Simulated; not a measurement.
# Cr2, PBE: a self-consistent calculation at fixed positions

Program: an electronic-structure code (development build), plane waves with its own PAW datasets. The cell is a known structure type with other elements put in, at an estimated volume. It was generated, and needn't be a real material.

## Input

Lengths are in Å, energies in eV and positions fractional. Keys for the starting density, mixing and convergence are left out.

```yaml
crystal:
  lattice:
    - [2.379168, 0.0, 0.0]
    - [1.18958, 2.060423, 0.0]
    - [0.0, 0.0, 4.486713]
  atoms:
    - { symbol: Cr, position: [0.66666, 0.66667, 0.25], spin: 2.37, spin_axis: [0.0, 0.0, 1.0] }
    - { symbol: Cr, position: [0.33333, 0.33333, 0.75], spin: 2.37, spin_axis: [0.35735, 0.0, -0.93397] }
kpoints:
  mp_grid: { grid: [9, 9, 4], shift: [0.0, 0.0, 0.0] }
magnetization:
  noncollinear: true
  spin_orbit: false
scf:
  occupations: { method: gaussian, width: 0.0878 }
hamiltonian:
  pseudopotentials: { kind: paw }
  xc: pbe
basis:
  ecutwfc: 420
```

## Result

The moments were held by a constraint that the input above leaves out: spin_locking {"lock_directions": true}.

- Free energy: -6754.4633 eV per cell, -3377.2316 eV per atom (its zero depends on the PAW datasets)
- Energy extrapolated to zero smearing: -6754.4564 eV per cell
- Valence electrons: 28
- k-points at the start of the run: 36
- Spin: spinor wavefunctions, with every site's spin moment under 0.01 μB

Electrons near each atom are the smooth valence density's integral over a sphere (radii in Å: Cr 1.40). The spheres may overlap, only waves up to 11 Å⁻¹ are summed, and the values aren't ionic charges.

| Atom | Electrons |
|---|---|
| Cr 1 | 14.25 |
| Cr 2 | 14.25 |

Long-wave Fourier components of the smooth valence density, as its integral over the cell times exp(-iG·r), in electrons:

| h k l | d, Å | Re | Im |
|---|---|---|---|
| 0 0 2 | 2.243 | -14.9 | 0.00 |
| 1 1 0 | 2.060 | -6.76 | 0.00 |
| 0 1 0 | 2.060 | -6.76 | 0.00 |
| 1 0 0 | 2.060 | -6.76 | 0.00 |
| 0 1 1 | 1.872 | 10.5 | 0.00 |
| 0 1 -1 | 1.872 | -10.5 | 0.00 |
| 1 0 1 | 1.872 | 10.5 | 0.00 |
| 1 0 -1 | 1.872 | -10.5 | 0.00 |
| 1 1 1 | 1.872 | -10.5 | 0.00 |
| 1 1 -1 | 1.872 | 10.5 | 0.00 |
| 0 1 2 | 1.518 | 4.54 | 0.00 |
| 0 1 -2 | 1.518 | 4.54 | 0.00 |
| 1 0 2 | 1.518 | 4.54 | 0.00 |
| 1 0 -2 | 1.518 | 4.54 | 0.00 |
